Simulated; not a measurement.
# B2N2, PBE: a self-consistent calculation at fixed positions

Program: an electronic-structure code (development build), plane waves with its own PAW datasets. The cell is disordered. It was generated, and needn't be a real material.

## Input

Lengths are in Å, energies in eV and positions fractional. Keys for the starting density, mixing and convergence are left out.

```yaml
crystal:
  lattice:
    - [3.327875, 0.327903, -0.144275]
    - [-0.3796, 3.766504, -0.017342]
    - [-0.378079, 0.169626, 3.147183]
  atoms:
    - { symbol: B, position: [0.28761, 0.744272, 0.90982] }
    - { symbol: B, position: [0.743226, 0.726509, 0.461063] }
    - { symbol: "N", position: [0.126195, 0.258388, 0.58928] }
    - { symbol: "N", position: [0.657301, 0.225794, 0.072623] }
kpoints:
  mp_grid: { grid: [5, 5, 6], shift: [0.0, 0.0, 0.0] }
magnetization:
  spin_polarized: false
scf:
  occupations: { method: fermi_dirac }
  lower_state_search: "off"
hamiltonian:
  pseudopotentials: { kind: paw }
  xc: pbe
basis:
  ecutwfc: 420
```

## Result

- Free energy: -1067.8621 eV per cell, -266.9655 eV per atom (its zero depends on the PAW datasets)
- Energy extrapolated to zero smearing: -1067.8218 eV per cell
- Valence electrons: 16
- k-points at the start of the run: 76
- Spin: not polarised

Electrons near each atom are the smooth valence density's integral over a sphere (radii in Å: B 1.15, N 1.02). The spheres may overlap, only waves up to 11 Å⁻¹ are summed, and the values aren't ionic charges.

| Atom | Electrons |
|---|---|
| B 1 | 2.21 |
| B 2 | 2.20 |
| N 3 | 4.29 |
| N 4 | 4.28 |

Long-wave Fourier components of the smooth valence density, as its integral over the cell times exp(-iG·r), in electrons:

| h k l | d, Å | Re | Im |
|---|---|---|---|
| 0 1 0 | 3.779 | 0.08 | -4.20 |
| 1 0 0 | 3.306 | 0.09 | 0.45 |
| 0 0 1 | 3.130 | -0.01 | 0.71 |
| 1 1 0 | 2.498 | -0.02 | -0.34 |
| 0 1 1 | 2.486 | 0.53 | -0.47 |
| 1 -1 0 | 2.479 | -0.58 | 1.04 |
| 1 0 -1 | 2.474 | -5.41 | 0.67 |
| 0 1 -1 | 2.341 | 0.52 | 0.02 |
| 1 0 1 | 2.114 | -0.50 | 3.52 |
| 1 -1 -1 | 2.111 | -2.46 | -3.17 |
| 1 1 -1 | 2.030 | 2.00 | 3.38 |
| 0 2 0 | 1.889 | -3.97 | -0.44 |
| 1 1 1 | 1.882 | 3.79 | 0.93 |
| 1 -1 1 | 1.810 | -3.43 | -0.47 |

This state isn't known to be the ground state.
